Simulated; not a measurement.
# Li3NdTl2, LDA: a self-consistent calculation at fixed positions

Program: an electronic-structure code (development build), plane waves with its own PAW datasets. The cell is a known structure type with other elements put in, then strained and with its atoms displaced. It was generated, and needn't be a real material.

## Input

Lengths are in Å, energies in eV and positions fractional. Keys for the starting density, mixing and convergence are left out.

```yaml
crystal:
  lattice:
    - [2.324772, 3.989457, -0.081357]
    - [-2.42231, 4.045771, -0.03966]
    - [-0.066417, -0.11129, 7.642545]
  atoms:
    - { symbol: Li, position: [0.317171, 0.3517, 0.626557] }
    - { symbol: Li, position: [0.672859, 0.637792, 0.417794] }
    - { symbol: Li, position: [0.954208, 0.035056, 0.503672] }
    - { symbol: Nd, position: [0.981952, 0.000507, 0.000337] }
    - { symbol: Tl, position: [0.339319, 0.326871, 0.262266] }
    - { symbol: Tl, position: [0.686445, 0.635457, 0.755194] }
kpoints:
  mp_grid: { grid: [5, 4, 3], shift: [0.5, 0.5, 0.5] }
magnetization:
  spin_polarized: false
scf:
  occupations: { method: fermi_dirac }
  lower_state_search: "off"
hamiltonian:
  pseudopotentials: { kind: paw }
  xc: lda
basis:
  ecutwfc: 420
```

## Result

- Free energy: -30041.6968 eV per cell, -5006.9495 eV per atom (its zero depends on the PAW datasets)
- Energy extrapolated to zero smearing: -30041.3175 eV per cell
- Valence electrons: 49
- k-points at the start of the run: 30
- Spin: not polarised

Electrons near each atom are the smooth valence density's integral over a sphere (radii in Å: Li 1.40, Nd 1.40, Tl 1.40). The spheres may overlap, only waves up to 11 Å⁻¹ are summed, and the values aren't ionic charges.

| Atom | Electrons |
|---|---|
| Li 1 | 2.72 |
| Li 2 | 2.74 |
| Li 3 | 2.57 |
| Nd 4 | 11.44 |
| Tl 5 | 11.35 |
| Tl 6 | 11.41 |

Long-wave Fourier components of the smooth valence density, as its integral over the cell times exp(-iG·r), in electrons:

| h k l | d, Å | Re | Im |
|---|---|---|---|
| 0 0 1 | 7.639 | 4.70 | 0.68 |
| 0 1 0 | 4.130 | -1.95 | -1.83 |
| 1 0 0 | 4.043 | 0.62 | 2.25 |
| 1 1 0 | 4.015 | 0.56 | 0.67 |
| 0 0 2 | 3.820 | -5.57 | 1.45 |
| 0 1 1 | 3.633 | -3.45 | -0.82 |
| 0 1 -1 | 3.632 | 19.7 | 2.80 |
| 1 0 -1 | 3.619 | 20.0 | -0.23 |
| 1 1 -1 | 3.599 | -4.86 | 0.12 |
| 1 0 1 | 3.529 | -4.64 | 1.87 |
| 1 1 1 | 3.511 | 19.2 | 0.56 |
| 1 0 -2 | 2.820 | 15.6 | 2.25 |
| 1 1 -2 | 2.810 | 10.8 | 0.65 |
| 0 1 2 | 2.804 | 12.1 | 0.37 |

This state isn't known to be the ground state.
